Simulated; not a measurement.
# Sn2Sr2, PBE: a self-consistent calculation at fixed positions

Program: an electronic-structure code (development build), plane waves with its own PAW datasets. The cell is a known structure type with other elements put in, then strained and with its atoms displaced. It was generated, and needn't be a real material.

## Input

Lengths are in Å, energies in eV and positions fractional. Keys for the starting density, mixing and convergence are left out.

```yaml
crystal:
  lattice:
    - [4.745799, -0.077579, -0.001212]
    - [2.467439, -6.0254, -0.030044]
    - [0.001122, -0.022376, -4.547376]
  atoms:
    - { symbol: Sn, position: [0.437551, 0.124719, 0.727017] }
    - { symbol: Sn, position: [0.544699, 0.837182, 0.242009] }
    - { symbol: Sr, position: [0.160065, 0.726442, 0.81393] }
    - { symbol: Sr, position: [0.904707, 0.296383, 0.315855] }
kpoints:
  mp_grid: { grid: [4, 3, 4], shift: [0.5, 0.5, 0.0] }
magnetization:
  spin_polarized: false
scf:
  occupations: { method: fermi_dirac }
  lower_state_search: "off"
hamiltonian:
  pseudopotentials: { kind: paw }
  xc: pbe
basis:
  ecutwfc: 420
```

## Result

- Free energy: -19138.6528 eV per cell, -4784.6632 eV per atom (its zero depends on the PAW datasets)
- Energy extrapolated to zero smearing: -19138.6174 eV per cell
- Valence electrons: 48
- k-points at the start of the run: 24
- Spin: not polarised

Electrons near each atom are the smooth valence density's integral over a sphere (radii in Å: Sn 1.40, Sr 1.40). The spheres may overlap, only waves up to 11 Å⁻¹ are summed, and the values aren't ionic charges.

| Atom | Electrons |
|---|---|
| Sn 1 | 12.39 |
| Sn 2 | 12.41 |
| Sr 3 | 8.09 |
| Sr 4 | 8.08 |

Long-wave Fourier components of the smooth valence density, as the integral over the cell of the density times exp(-iG·r), in electrons:

| h k l | d, Å | Re | Im |
|---|---|---|---|
| 0 1 0 | 5.984 | 11.4 | 2.03 |
| 0 0 1 | 4.547 | -1.10 | -0.05 |
| 1 1 0 | 4.460 | -10.7 | -5.17 |
| 1 0 0 | 4.362 | -10.9 | -2.98 |
| 0 1 1 | 3.638 | 4.46 | 8.23 |
| 0 1 -1 | 3.603 | -5.21 | 3.26 |
| 1 1 1 | 3.190 | -14.7 | 2.86 |
| 1 1 -1 | 3.178 | 18.0 | 1.83 |
| 1 0 -1 | 3.153 | -11.8 | -1.20 |
| 1 0 1 | 3.143 | 12.0 | -2.95 |
| 1 2 0 | 3.103 | -9.99 | 2.54 |
| 1 -1 0 | 3.006 | -13.1 | 1.33 |
| 0 2 0 | 2.992 | -12.1 | 0.24 |
| 1 2 1 | 2.572 | -14.6 | -3.54 |

This state isn't known to be the ground state.
